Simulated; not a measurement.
# B2LaNi2, a composed functional: a self-consistent calculation at fixed positions

Program: an electronic-structure code (development build), plane waves with its own PAW datasets. The cell is a known structure type with other elements put in, then strained and with its atoms displaced. It was generated, and needn't be a real material.

## Input

Lengths are in Å, energies in eV and positions fractional. Keys for the starting density, mixing and convergence are left out.

```yaml
crystal:
  lattice:
    - [0.040858, 3.63306, -0.02483]
    - [3.653066, 0.040858, -0.067866]
    - [1.92853, 1.866802, -4.334418]
  atoms:
    - { symbol: B, position: [0.383492, 0.402416, 0.256983] }
    - { symbol: B, position: [0.650623, 0.60126, 0.754739] }
    - { symbol: La, position: [0.994234, 0.00447, 0.962794] }
    - { symbol: Ni, position: [0.767766, 0.260355, 0.4761] }
    - { symbol: Ni, position: [0.238305, 0.72046, 0.540526] }
kpoints:
  mp_grid: { grid: [5, 5, 4], shift: [0.5, 0.0, 0.5] }
magnetization:
  spin_polarized: false
scf:
  occupations: { method: gaussian, width: 0.0751 }
  lower_state_search: "off"
hamiltonian:
  pseudopotentials: { kind: paw }
  xc: { exchange: slater, correlation: pbe }
basis:
  ecutwfc: 420
```

## Result

- Free energy: -17790.6454 eV per cell, -3558.1291 eV per atom (its zero depends on the PAW datasets)
- Energy extrapolated to zero smearing: -17790.6393 eV per cell
- Valence electrons: 53
- k-points at the start of the run: 50
- Spin: not polarised

Electrons near each atom are the smooth valence density's integral over a sphere (radii in Å: B 1.15, La 1.40, Ni 1.38). The spheres may overlap, only waves up to 11 Å⁻¹ are summed, and the values aren't ionic charges.

| Atom | Electrons |
|---|---|
| B 1 | 2.81 |
| B 2 | 2.92 |
| La 3 | 8.66 |
| Ni 4 | 18.37 |
| Ni 5 | 18.47 |

Long-wave Fourier components of the smooth valence density, as its integral over the cell times exp(-iG·r), in electrons:

| h k l | d, Å | Re | Im |
|---|---|---|---|
| 0 0 1 | 4.285 | -24.0 | 3.13 |
| 0 1 1 | 3.405 | 0.77 | 1.09 |
| 1 0 1 | 3.360 | 5.51 | 1.43 |
| 1 0 0 | 3.329 | 5.39 | 0.37 |
| 0 1 0 | 3.314 | -1.34 | -0.31 |
| 1 1 1 | 2.604 | -20.2 | 0.64 |
| 1 -1 0 | 2.547 | -20.0 | 1.95 |
| 0 1 2 | 2.292 | 9.55 | 0.51 |
| 1 1 2 | 2.262 | 24.1 | -0.42 |
| 1 0 2 | 2.260 | -4.23 | 1.68 |
| 1 0 -1 | 2.231 | -3.62 | -0.69 |
| 0 1 -1 | 2.210 | 9.86 | 0.36 |
| 1 -1 -1 | 2.206 | 23.7 | -0.90 |
| 1 1 0 | 2.190 | 23.8 | 0.90 |

This state isn't known to be the ground state.
